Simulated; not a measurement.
# Si2Pt2La, BLYP with spin-orbit coupling: a self-consistent calculation at fixed positions

Program: an electronic-structure code (development build), plane waves with its own PAW datasets. The cell matches entry 1538217 of the Crystallography Open Database, at 1.005 times its volume per atom.

## Input

Lengths are in Å, energies in eV and positions fractional. Keys for the starting density, mixing and convergence are left out.

```yaml
crystal:
  lattice:
    - [0.0, 4.294175, 0.0]
    - [4.294175, 0.0, 0.0]
    - [2.147088, 2.147088, -4.92221]
  atoms:
    - { symbol: Si, position: [0.375, 0.375, 0.25] }
    - { symbol: Si, position: [0.625, 0.625, 0.75] }
    - { symbol: Pt, position: [0.75, 0.25, 0.5] }
    - { symbol: Pt, position: [0.25, 0.75, 0.5] }
    - { symbol: La, position: [0.0, 0.0, 0.0] }
kpoints:
  mp_grid: { grid: [5, 5, 4], shift: [0.5, 0.5, 0.5] }
magnetization:
  noncollinear: true
  spin_orbit: true
scf:
  occupations: { method: fermi_dirac }
hamiltonian:
  pseudopotentials: { kind: paw_fr }
  xc: blyp
basis:
  ecutwfc: 420
```

## Result

- Free energy: -32725.8275 eV per cell, -6545.1655 eV per atom (its zero depends on the PAW datasets)
- Energy extrapolated to zero smearing: -32725.7763 eV per cell
- Valence electrons: 55
- k-points at the start of the run: 30
- Spin: spinor wavefunctions, with every site's spin moment under 0.01 μB

Electrons near each atom are the smooth valence density's integral over a sphere (radii in Å: Si 1.40, Pt 1.40, La 1.40). The spheres may overlap, only waves up to 11 Å⁻¹ are summed, and the values aren't ionic charges.

| Atom | Electrons |
|---|---|
| Si 1 | 3.75 |
| Si 2 | 3.75 |
| Pt 3 | 17.23 |
| Pt 4 | 17.23 |
| La 5 | 8.27 |

Long-wave Fourier components of the smooth valence density, as its integral over the cell times exp(-iG·r), in electrons:

| h k l | d, Å | Re | Im |
|---|---|---|---|
| 0 0 1 | 4.922 | -22.2 | 0.00 |
| 0 1 1 | 3.936 | 3.13 | 0.00 |
| 1 0 0 | 3.936 | 3.13 | 0.00 |
| 0 1 0 | 3.936 | 3.13 | 0.00 |
| 1 0 1 | 3.936 | 3.13 | 0.00 |
| 1 -1 0 | 3.036 | -15.7 | 0.00 |
| 1 1 1 | 3.036 | -15.7 | 0.00 |
| 0 1 2 | 2.607 | 3.96 | 0.00 |
| 0 1 -1 | 2.607 | 3.97 | 0.00 |
| 1 0 2 | 2.607 | 3.96 | 0.00 |
| 1 0 -1 | 2.607 | 3.97 | 0.00 |
| 1 1 0 | 2.584 | 21.6 | 0.00 |
| 1 1 2 | 2.584 | 21.6 | 0.00 |
| 1 -1 -1 | 2.584 | 21.6 | 0.00 |

This state isn't known to be the ground state.
